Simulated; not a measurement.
# Si2O6La2, a composed functional: a self-consistent calculation at fixed positions

Program: an electronic-structure code (development build), plane waves with its own PAW datasets. The cell is a known structure type with other elements put in, at an estimated volume. It was generated, and needn't be a real material.

## Input

Lengths are in Å, energies in eV and positions fractional. Keys for the starting density, mixing and convergence are left out.

```yaml
crystal:
  lattice:
    - [2.761522, 1.594368, 4.46156]
    - [-2.761522, 1.594368, 4.46156]
    - [0.0, -3.188726, 4.46156]
  atoms:
    - { symbol: Si, position: [0.0, 0.0, 0.0] }
    - { symbol: Si, position: [0.5, 0.5, 0.5] }
    - { symbol: O, position: [0.8048, 0.6952, 0.25] }
    - { symbol: O, position: [0.25, 0.8048, 0.6952] }
    - { symbol: O, position: [0.6952, 0.25, 0.8048] }
    - { symbol: O, position: [0.1952, 0.3048, 0.75] }
    - { symbol: O, position: [0.75, 0.1952, 0.3048] }
    - { symbol: O, position: [0.3048, 0.75, 0.1952] }
    - { symbol: La, position: [0.25, 0.25, 0.25] }
    - { symbol: La, position: [0.75, 0.75, 0.75] }
kpoints:
  mp_grid: { grid: [2, 2, 2], shift: [0, 0, 0] }
magnetization:
  spin_polarized: false
scf:
  occupations: { method: gaussian, width: 0.0654 }
hamiltonian:
  pseudopotentials: { kind: paw }
  xc: { exchange: pbe, correlation: pbe, exx: { coeff: 0.099 } }
basis:
  ecutwfc: 420
```

## Result

The hybrid ran on the mesh above. Its free energy and density were then corrected to a 4×4×4 mesh, by adding the change that a PBE run showed between the two meshes.

- Free energy: -17188.4828 eV per cell, -1718.8483 eV per atom (its zero depends on the PAW datasets)
- Valence electrons: 66
- k-points at the start of the run: 4
- Spin: not polarised

Electrons near each atom are the smooth valence density's integral over a sphere (radii in Å: Si 1.40, O 0.95, La 1.40). The spheres may overlap, only waves up to 11 Å⁻¹ are summed, and the values aren't ionic charges.

| Atom | Electrons |
|---|---|
| Si 1 | 4.27 |
| Si 2 | 4.27 |
| O 3 | 5.74 |
| O 4 | 5.74 |
| O 5 | 5.74 |
| O 6 | 5.74 |
| O 7 | 5.74 |
| O 8 | 5.74 |
| La 9 | 8.20 |
| La 10 | 8.20 |

Long-wave Fourier components of the smooth valence density, as its integral over the cell times exp(-iG·r), in electrons:

| h k l | d, Å | Re | Im |
|---|---|---|---|
| 1 1 0 | 3.891 | 0.90 | 0.00 |
| 0 1 1 | 3.891 | 0.90 | 0.00 |
| 1 0 1 | 3.891 | 0.90 | 0.00 |
| 1 -1 0 | 2.761 | -1.15 | 0.00 |
| 0 1 -1 | 2.761 | -1.15 | 0.00 |
| 1 0 -1 | 2.761 | -1.15 | 0.00 |
| 1 2 1 | 2.742 | 0.77 | 0.00 |
| 2 1 1 | 2.742 | 0.77 | 0.00 |
| 1 1 2 | 2.742 | 0.77 | 0.00 |
| 1 2 0 | 2.348 | 9.71 | 0.00 |
| 0 2 1 | 2.348 | -9.71 | 0.00 |
| 2 0 1 | 2.348 | 9.71 | 0.00 |
| 2 1 0 | 2.348 | -9.71 | 0.00 |
| 0 1 2 | 2.348 | 9.71 | 0.00 |

This state isn't known to be the ground state.
